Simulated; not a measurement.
# Sb4Cu2Pr2, PBE: a self-consistent calculation at fixed positions

Program: an electronic-structure code (development build), plane waves with its own PAW datasets. The cell is strained, with displaced atoms. It was generated, and needn't be a real material.

## Input

Lengths are in Å, energies in eV and positions fractional. Keys for the starting density, mixing and convergence are left out.

```yaml
crystal:
  lattice:
    - [4.392314, 0.040419, -0.003464]
    - [0.040419, 4.341367, -0.079273]
    - [-0.008177, -0.187135, 10.244301]
  atoms:
    - { symbol: Sb, position: [0.216382, 0.232254, 0.658429] }
    - { symbol: Sb, position: [0.732703, 0.790532, 0.324829] }
    - { symbol: Cu, position: [0.730902, 0.232808, 0.998484] }
    - { symbol: Cu, position: [0.241178, 0.749812, 0.991195] }
    - { symbol: Pr, position: [0.269197, 0.249959, 0.267486] }
    - { symbol: Pr, position: [0.744462, 0.689357, 0.719241] }
    - { symbol: Sb, position: [0.68704, 0.202472, 0.493441] }
    - { symbol: Sb, position: [0.199812, 0.680157, 0.502936] }
kpoints:
  mp_grid: { grid: [4, 4, 2], shift: [0.5, 0.0, 0.5] }
magnetization:
  spin_polarized: true
scf:
  occupations: { method: fermi_dirac }
hamiltonian:
  pseudopotentials: { kind: paw }
  xc: pbe
basis:
  ecutwfc: 420
```

## Result

- Free energy: -53051.5862 eV per cell, -6631.4483 eV per atom (its zero depends on the PAW datasets)
- Energy extrapolated to zero smearing: -53051.3582 eV per cell
- Valence electrons: 124
- k-points at the start of the run: 16
- Spin: collinear
- Total spin moment of the cell: about 4.5 μB

Electrons near each atom are the smooth valence density's integral over a sphere (radii in Å: Sb 1.40, Cu 1.40, Pr 1.40). The spheres may overlap, only waves up to 11 Å⁻¹ are summed, and the values aren't ionic charges. The spin moments are the program's own, from other spheres that don't overlap.

| Atom | Electrons | Spin moment, μB |
|---|---|---|
| Sb 1 | 13.50 | 0.00 |
| Sb 2 | 13.48 | -0.01 |
| Cu 3 | 18.03 | 0.00 |
| Cu 4 | 18.03 | 0.00 |
| Pr 5 | 10.59 | 2.05 |
| Pr 6 | 10.61 | 2.06 |
| Sb 7 | 13.62 | 0.00 |
| Sb 8 | 13.57 | -0.01 |

Long-wave Fourier components of the smooth valence density, as its integral over the cell times exp(-iG·r), in electrons:

| h k l | d, Å | Re | Im |
|---|---|---|---|
| 0 0 1 | 10.239 | -9.08 | -0.02 |
| 0 0 2 | 5.120 | 28.5 | 0.00 |
| 1 0 0 | 4.392 | -2.11 | -0.17 |
| 0 1 0 | 4.339 | 1.27 | -1.36 |
| 0 1 -1 | 4.048 | -0.28 | 5.75 |
| 1 0 -1 | 4.038 | -5.26 | -3.51 |
| 1 0 1 | 4.035 | 3.73 | 4.45 |
| 0 1 1 | 3.943 | 4.17 | -3.30 |
| 0 0 3 | 3.413 | 36.5 | 6.18 |
| 0 1 -2 | 3.371 | 13.4 | -3.63 |
| 1 0 -2 | 3.335 | 11.0 | 1.41 |
| 1 0 2 | 3.332 | -12.9 | -5.01 |
| 0 1 2 | 3.252 | -11.9 | 1.00 |
| 1 1 0 | 3.115 | 13.8 | 13.2 |

This state isn't known to be the ground state. An open f shell has many self-consistent states, and a run often ends in a higher one.
